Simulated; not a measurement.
# CrOCl4, PBE: a self-consistent calculation at fixed positions

Program: an electronic-structure code (development build), plane waves with its own PAW datasets. The cell is a known structure type with other elements put in, then strained and with its atoms displaced. It was generated, and needn't be a real material.

## Input

Lengths are in Å, energies in eV and positions fractional. Keys for the starting density, mixing and convergence are left out.

```yaml
crystal:
  lattice:
    - [-0.041423, -0.053947, 3.929464]
    - [4.180446, -4.256347, 1.978024]
    - [4.195697, 4.230176, -2.06595]
  atoms:
    - { symbol: Cr, position: [0.996946, 0.997704, 0.994202] }
    - { symbol: O, position: [0.546507, 0.994786, 0.008273] }
    - { symbol: Cl, position: [0.338597, 0.8059, 0.323597] }
    - { symbol: Cl, position: [0.14243, 0.672241, 0.8018] }
    - { symbol: Cl, position: [0.826509, 0.194248, 0.678769] }
    - { symbol: Cl, position: [0.015677, 0.330177, 0.184164] }
kpoints:
  mp_grid: { grid: [5, 3, 3], shift: [0.0, 0.5, 0.0] }
magnetization:
  spin_polarized: false
scf:
  occupations: { method: fermi_dirac }
  lower_state_search: "off"
hamiltonian:
  pseudopotentials: { kind: paw }
  xc: pbe
basis:
  ecutwfc: 420
```

## Result

- Free energy: -8264.6196 eV per cell, -1377.4366 eV per atom (its zero depends on the PAW datasets)
- Energy extrapolated to zero smearing: -8264.5756 eV per cell
- Valence electrons: 48
- k-points at the start of the run: 23
- Spin: not polarised

Electrons near each atom are the smooth valence density's integral over a sphere (radii in Å: Cr 1.40, O 0.95, Cl 1.28). The spheres may overlap, only waves up to 11 Å⁻¹ are summed, and the values aren't ionic charges.

| Atom | Electrons |
|---|---|
| Cr 1 | 13.90 |
| O 2 | 5.47 |
| Cl 3 | 6.09 |
| Cl 4 | 6.09 |
| Cl 5 | 6.10 |
| Cl 6 | 6.08 |

Long-wave Fourier components of the smooth valence density, as its integral over the cell times exp(-iG·r), in electrons:

| h k l | d, Å | Re | Im |
|---|---|---|---|
| 0 1 0 | 5.961 | 16.2 | 0.40 |
| 0 0 1 | 5.922 | 16.8 | 0.36 |
| 0 1 -1 | 4.215 | 12.5 | -0.21 |
| 0 1 1 | 4.187 | 13.0 | 0.05 |
| 1 1 -1 | 3.598 | 11.5 | -2.70 |
| 1 0 -1 | 3.585 | 12.1 | -2.67 |
| 1 1 0 | 3.527 | 11.5 | -1.85 |
| 1 0 0 | 3.523 | 12.0 | -1.91 |
| 0 2 0 | 2.981 | 4.39 | 0.62 |
| 0 0 2 | 2.961 | 4.12 | -0.14 |
| 1 1 -2 | 2.761 | 3.65 | 0.42 |
| 1 0 -2 | 2.752 | -4.07 | 5.63 |
| 1 2 -1 | 2.742 | -4.51 | 6.19 |
| 1 -1 -1 | 2.725 | 3.77 | 1.50 |

This state isn't known to be the ground state.
